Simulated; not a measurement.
# Ga4Ni2La2, PBE: a self-consistent calculation at fixed positions

Program: an electronic-structure code (development build), plane waves with its own PAW datasets. The cell is a known structure type with other elements put in, at an estimated volume. It was generated, and needn't be a real material.

## Input

Lengths are in Å, energies in eV and positions fractional. Keys for the starting density, mixing and convergence are left out.

```yaml
crystal:
  lattice:
    - [4.259788, 0.0, 0.0]
    - [2.129894, -5.18166, 0.0]
    - [0.0, 0.0, -6.826386]
  atoms:
    - { symbol: Ga, position: [0.356, 0.288, 0.944] }
    - { symbol: Ga, position: [0.644, 0.712, 0.444] }
    - { symbol: Ga, position: [0.644, 0.712, 0.056] }
    - { symbol: Ga, position: [0.356, 0.288, 0.556] }
    - { symbol: Ni, position: [0.791, 0.418, 0.75] }
    - { symbol: Ni, position: [0.209, 0.582, 0.25] }
    - { symbol: La, position: [0.072, 0.856, 0.75] }
    - { symbol: La, position: [0.928, 0.144, 0.25] }
kpoints:
  mp_grid: { grid: [5, 4, 3], shift: [0.5, 0.0, 0.0] }
magnetization:
  spin_polarized: false
scf:
  occupations: { method: fermi_dirac }
  lower_state_search: "off"
hamiltonian:
  pseudopotentials: { kind: paw }
  xc: pbe
basis:
  ecutwfc: 420
```

## Result

- Free energy: -39316.3686 eV per cell, -4914.5461 eV per atom (its zero depends on the PAW datasets)
- Energy extrapolated to zero smearing: -39316.2865 eV per cell
- Valence electrons: 110
- k-points at the start of the run: 22
- Spin: not polarised

Electrons near each atom are the smooth valence density's integral over a sphere (radii in Å: Ga 1.40, Ni 1.38, La 1.40). The spheres may overlap, only waves up to 11 Å⁻¹ are summed, and the values aren't ionic charges.

| Atom | Electrons |
|---|---|
| Ga 1 | 12.13 |
| Ga 2 | 12.13 |
| Ga 3 | 12.13 |
| Ga 4 | 12.13 |
| Ni 5 | 17.73 |
| Ni 6 | 17.73 |
| La 7 | 8.31 |
| La 8 | 8.31 |

Long-wave Fourier components of the smooth valence density, as its integral over the cell times exp(-iG·r), in electrons:

| h k l | d, Å | Re | Im |
|---|---|---|---|
| 0 1 0 | 5.182 | -29.7 | 0.00 |
| 0 1 1 | 4.127 | 19.5 | 0.00 |
| 0 1 -1 | 4.127 | -19.5 | 0.00 |
| 1 0 0 | 3.940 | -7.28 | 0.00 |
| 1 1 0 | 3.940 | -7.29 | 0.00 |
| 0 0 2 | 3.413 | -9.09 | 0.00 |
| 1 0 1 | 3.412 | -13.2 | 0.00 |
| 1 0 -1 | 3.412 | 13.2 | 0.00 |
| 1 1 1 | 3.412 | 13.2 | 0.00 |
| 1 1 -1 | 3.412 | -13.2 | 0.00 |
| 0 1 2 | 2.850 | 12.3 | 0.00 |
| 0 1 -2 | 2.850 | 12.3 | 0.00 |
| 1 2 0 | 2.683 | 14.4 | 0.00 |
| 1 -1 0 | 2.683 | 14.4 | 0.00 |

This state isn't known to be the ground state.
